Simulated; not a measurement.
# S4I2Al2, r2SCAN: a self-consistent calculation at fixed positions

Program: an electronic-structure code (development build), plane waves with its own PAW datasets. The cell is a known structure type with other elements put in, at an estimated volume. It was generated, and needn't be a real material.

## Input

Lengths are in Å, energies in eV and positions fractional. Keys for the starting density, mixing and convergence are left out.

```yaml
crystal:
  lattice:
    - [0.0, 6.144228, 0.0]
    - [6.144228, 0.0, 0.0]
    - [3.072114, 3.072114, -5.973585]
  atoms:
    - { symbol: S, position: [0.375, 0.385, 0.75] }
    - { symbol: S, position: [0.615, 0.125, 0.25] }
    - { symbol: S, position: [0.875, 0.865, 0.75] }
    - { symbol: S, position: [0.135, 0.625, 0.25] }
    - { symbol: I, position: [0.0, 0.0, 0.0] }
    - { symbol: I, position: [0.75, 0.25, 0.5] }
    - { symbol: Al, position: [0.5, 0.5, 0.0] }
    - { symbol: Al, position: [0.25, 0.75, 0.5] }
kpoints:
  mp_grid: { grid: [4, 4, 3], shift: [0.5, 0.5, 0.0] }
magnetization:
  spin_polarized: false
scf:
  occupations: { method: fermi_dirac, width: 0.0288 }
  lower_state_search: "off"
hamiltonian:
  pseudopotentials: { kind: paw }
  xc: r2scan
basis:
  ecutwfc: 500
```

## Result

- Free energy: -19756.2353 eV per cell, -2469.5294 eV per atom (its zero depends on the PAW datasets)
- Energy extrapolated to zero smearing: -19756.2330 eV per cell
- Valence electrons: 64
- k-points at the start of the run: 16
- Spin: not polarised

Electrons near each atom are the smooth valence density's integral over a sphere (radii in Å: S 1.32, I 1.40, Al 1.40). The spheres may overlap, only waves up to 11 Å⁻¹ are summed, and the values aren't ionic charges.

| Atom | Electrons |
|---|---|
| S 1 | 5.22 |
| S 2 | 5.22 |
| S 3 | 5.22 |
| S 4 | 5.22 |
| I 5 | 15.07 |
| I 6 | 15.07 |
| Al 7 | 1.64 |
| Al 8 | 1.64 |

Long-wave Fourier components of the smooth valence density, as its integral over the cell times exp(-iG·r), in electrons:

| h k l | d, Å | Re | Im |
|---|---|---|---|
| 0 1 0 | 5.464 | 12.1 | -12.1 |
| 0 1 1 | 5.464 | 12.1 | 12.1 |
| 1 0 0 | 5.464 | 12.1 | 12.1 |
| 1 0 1 | 5.464 | 12.1 | -12.1 |
| 1 1 0 | 3.514 | 24.0 | 13.0 |
| 1 1 2 | 3.514 | 24.0 | -13.0 |
| 1 -1 1 | 3.514 | 24.0 | 13.0 |
| 1 -1 -1 | 3.514 | 24.0 | -13.0 |
| 0 1 2 | 3.342 | 10.7 | -10.7 |
| 0 1 -1 | 3.342 | 10.7 | 10.7 |
| 1 0 2 | 3.342 | 10.7 | 10.7 |
| 1 0 -1 | 3.342 | 10.7 | -10.7 |
| 0 2 1 | 3.072 | 10.8 | 0.00 |
| 2 0 1 | 3.072 | 10.8 | 0.00 |

This state isn't known to be the ground state.
